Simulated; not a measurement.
# NaClO4Ga2CdS4, PBE: a self-consistent calculation at fixed positions

Program: an electronic-structure code (development build), plane waves with its own PAW datasets. The cell is a stack of two films. It was generated, and needn't be a real material.

## Input

Lengths are in Å, energies in eV and positions fractional. Keys for the starting density, mixing and convergence are left out.

```yaml
crystal:
  lattice:
    - [5.322543, -0.024032, 0.002901]
    - [0.024032, -5.374662, 0.013655]
    - [0.005026, -0.02366, 9.226271]
  atoms:
    - { symbol: Na, position: [0.435136, 0.274745, 0.165928] }
    - { symbol: Cl, position: [0.909128, 0.839408, 0.159063] }
    - { symbol: O, position: [0.164035, 0.800864, 0.275675] }
    - { symbol: O, position: [0.920011, 0.063355, 0.096013] }
    - { symbol: O, position: [0.675748, 0.776158, 0.293531] }
    - { symbol: O, position: [0.902965, 0.542802, 0.085483] }
    - { symbol: Ga, position: [0.613124, 0.721126, 0.690264] }
    - { symbol: Ga, position: [0.045738, 0.727202, 0.451077] }
    - { symbol: Cd, position: [0.033895, 0.20307, 0.72979] }
    - { symbol: S, position: [0.388715, 0.483223, 0.560456] }
    - { symbol: S, position: [0.339812, 0.958425, 0.869162] }
    - { symbol: S, position: [0.805232, 0.96217, 0.557802] }
    - { symbol: S, position: [0.816389, 0.488176, 0.876195] }
kpoints:
  mp_grid: { grid: [4, 4, 2], shift: [0.5, 0.0, 0.5] }
magnetization:
  spin_polarized: false
scf:
  occupations: { method: fermi_dirac }
  lower_state_search: "off"
hamiltonian:
  pseudopotentials: { kind: paw }
  xc: pbe
basis:
  ecutwfc: 420
```

## Result

- Free energy: -24253.1079 eV per cell, -1865.6237 eV per atom (its zero depends on the PAW datasets)
- Energy extrapolated to zero smearing: -24253.0280 eV per cell
- Valence electrons: 110
- k-points at the start of the run: 16
- Spin: not polarised

Electrons near each atom are the smooth valence density's integral over a sphere (radii in Å: Na 1.40, Cl 1.28, O 0.95, Ga 1.40, Cd 1.40, S 1.32). The spheres may overlap, only waves up to 11 Å⁻¹ are summed, and the values aren't ionic charges.

| Atom | Electrons |
|---|---|
| Na 1 | 8.05 |
| Cl 2 | 8.59 |
| O 3 | 5.71 |
| O 4 | 6.08 |
| O 5 | 5.51 |
| O 6 | 5.57 |
| Ga 7 | 12.56 |
| Ga 8 | 12.70 |
| Cd 9 | 18.92 |
| S 10 | 5.36 |
| S 11 | 5.23 |
| S 12 | 5.77 |
| S 13 | 5.33 |

Long-wave Fourier components of the smooth valence density, as its integral over the cell times exp(-iG·r), in electrons:

| h k l | d, Å | Re | Im |
|---|---|---|---|
| 0 0 1 | 9.226 | -6.13 | 8.33 |
| 0 1 0 | 5.374 | 5.11 | 13.9 |
| 1 0 0 | 5.322 | 23.1 | 7.74 |
| 0 1 1 | 4.654 | 16.3 | -16.7 |
| 0 1 -1 | 4.634 | -13.6 | -15.9 |
| 0 0 2 | 4.613 | -20.1 | -18.4 |
| 1 0 1 | 4.612 | -2.81 | 5.42 |
| 1 0 -1 | 4.608 | 0.54 | 2.17 |
| 1 1 0 | 3.799 | -3.20 | -5.07 |
| 1 -1 0 | 3.765 | 19.7 | 1.37 |
| 1 1 1 | 3.518 | 31.8 | -12.6 |
| 0 1 2 | 3.509 | -17.7 | 7.73 |
| 1 1 -1 | 3.507 | -39.7 | -5.85 |
| 0 1 -2 | 3.492 | 3.20 | 8.78 |

This state isn't known to be the ground state.
